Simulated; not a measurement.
# GaMn3C, a composed functional: a self-consistent calculation at fixed positions

Program: an electronic-structure code (development build), plane waves with its own PAW datasets. The cell is strained, with displaced atoms. It was generated, and needn't be a real material.

## Input

Lengths are in Å, energies in eV and positions fractional. Keys for the starting density, mixing and convergence are left out.

```yaml
crystal:
  lattice:
    - [3.863691, -0.011385, -0.009473]
    - [-0.011385, 3.869407, -0.007737]
    - [-0.009473, -0.007737, 3.890661]
  atoms:
    - { symbol: Ga, position: [0.984699, 0.01329, 0.00823] }
    - { symbol: Mn, position: [0.024077, 0.498823, 0.490078], spin: 4.5 }
    - { symbol: Mn, position: [0.492703, 0.025923, 0.490847], spin: 4.5 }
    - { symbol: Mn, position: [0.502084, 0.519414, 0.984899], spin: 4.5 }
    - { symbol: C, position: [0.519338, 0.472528, 0.503607] }
kpoints:
  mp_grid: { grid: [5, 5, 5], shift: [0, 0, 0] }
magnetization:
  spin_polarized: true
scf:
  occupations: { method: fermi_dirac }
hamiltonian:
  pseudopotentials: { kind: paw }
  xc:
    exchange: hjs_pbesol
    correlation: pbesol
    exx: { coeff: 0.222, omega: 0.244 }
basis:
  ecutwfc: 420
```

## Result

- Free energy: -15627.5512 eV per cell, -3125.5102 eV per atom (its zero depends on the PAW datasets)
- Energy extrapolated to zero smearing: -15627.5161 eV per cell
- Valence electrons: 62
- k-points at the start of the run: 63
- Spin: collinear
- Total spin moment of the cell: about 9.6 μB

Electrons near each atom are the smooth valence density's integral over a sphere (radii in Å: Ga 1.40, Mn 1.40, C 1.06). The spheres may overlap, only waves up to 11 Å⁻¹ are summed, and the values aren't ionic charges. The spin moments are the program's own, from other spheres that don't overlap.

| Atom | Electrons | Spin moment, μB |
|---|---|---|
| Ga 1 | 12.28 | -0.22 |
| Mn 2 | 15.05 | 2.97 |
| Mn 3 | 15.20 | 2.68 |
| Mn 4 | 15.02 | 2.96 |
| C 5 | 4.43 | -0.21 |

Long-wave Fourier components of the smooth valence density, as its integral over the cell times exp(-iG·r), in electrons:

| h k l | d, Å | Re | Im |
|---|---|---|---|
| 0 0 1 | 3.891 | -4.57 | -0.77 |
| 0 1 0 | 3.869 | -4.58 | -1.94 |
| 1 0 0 | 3.864 | -4.67 | -0.85 |
| 0 1 -1 | 2.749 | 1.41 | 3.93 |
| 1 0 -1 | 2.748 | 1.19 | 4.11 |
| 1 -1 0 | 2.742 | 1.04 | 1.47 |
| 0 1 1 | 2.738 | 0.93 | 1.16 |
| 1 0 1 | 2.735 | 0.99 | 1.14 |
| 1 1 0 | 2.726 | 1.07 | 1.47 |
| 1 -1 -1 | 2.242 | 30.5 | 1.71 |
| 1 -1 1 | 2.241 | 30.5 | 4.57 |
| 1 1 -1 | 2.239 | 30.4 | -4.73 |
| 1 1 1 | 2.226 | 30.8 | -1.86 |
| 0 0 2 | 1.945 | 29.5 | 2.34 |

This state isn't known to be the ground state.
